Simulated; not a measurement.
# Ge2Cd2Ba, r2SCAN: a self-consistent calculation at fixed positions

Program: an electronic-structure code (development build), plane waves with its own PAW datasets. The cell is a known structure type with other elements put in, then strained and with its atoms displaced. It was generated, and needn't be a real material.

## Input

Lengths are in Å, energies in eV and positions fractional. Keys for the starting density, mixing and convergence are left out.

```yaml
crystal:
  lattice:
    - [0.017455, 4.692879, 0.001618]
    - [4.694171, 0.017455, -0.004891]
    - [2.361521, 2.353278, -5.475693]
  atoms:
    - { symbol: Ge, position: [0.407318, 0.434944, 0.207798] }
    - { symbol: Ge, position: [0.647243, 0.624019, 0.717161] }
    - { symbol: Cd, position: [0.733013, 0.169746, 0.533352] }
    - { symbol: Cd, position: [0.241845, 0.753451, 0.505942] }
    - { symbol: Ba, position: [0.986529, 0.972683, 0.045096] }
kpoints:
  mp_grid: { grid: [4, 4, 4], shift: [0.5, 0.0, 0.0] }
magnetization:
  spin_polarized: false
scf:
  occupations: { method: fermi_dirac }
  lower_state_search: "off"
hamiltonian:
  pseudopotentials: { kind: paw }
  xc: r2scan
basis:
  ecutwfc: 500
```

## Result

- Free energy: -31107.8964 eV per cell, -6221.5793 eV per atom (its zero depends on the PAW datasets)
- Energy extrapolated to zero smearing: -31107.8790 eV per cell
- Valence electrons: 78
- k-points at the start of the run: 32
- Spin: not polarised

Electrons near each atom are the smooth valence density's integral over a sphere (radii in Å: Ge 1.40, Cd 1.40, Ba 1.40). The spheres may overlap, only waves up to 11 Å⁻¹ are summed, and the values aren't ionic charges.

| Atom | Electrons |
|---|---|
| Ge 1 | 12.90 |
| Ge 2 | 13.17 |
| Cd 3 | 18.89 |
| Cd 4 | 18.90 |
| Ba 5 | 7.42 |

Long-wave Fourier components of the smooth valence density, as its integral over the cell times exp(-iG·r), in electrons:

| h k l | d, Å | Re | Im |
|---|---|---|---|
| 0 0 1 | 5.474 | -27.2 | 2.44 |
| 0 1 1 | 4.317 | -13.5 | -1.98 |
| 1 0 0 | 4.314 | -11.8 | 3.27 |
| 1 0 1 | 4.312 | -12.6 | -2.08 |
| 0 1 0 | 4.311 | -5.06 | 6.49 |
| 1 1 1 | 3.331 | -3.63 | -8.05 |
| 1 -1 0 | 3.307 | -3.38 | 4.44 |
| 0 1 2 | 2.884 | 19.8 | 3.06 |
| 1 0 -1 | 2.882 | 17.4 | -3.25 |
| 1 0 2 | 2.880 | 19.0 | 1.76 |
| 0 1 -1 | 2.878 | 3.74 | -5.98 |
| 1 1 2 | 2.847 | 25.5 | 0.64 |
| 1 1 0 | 2.844 | 30.4 | 7.11 |
| 1 -1 -1 | 2.833 | 26.1 | 0.11 |

This state isn't known to be the ground state.
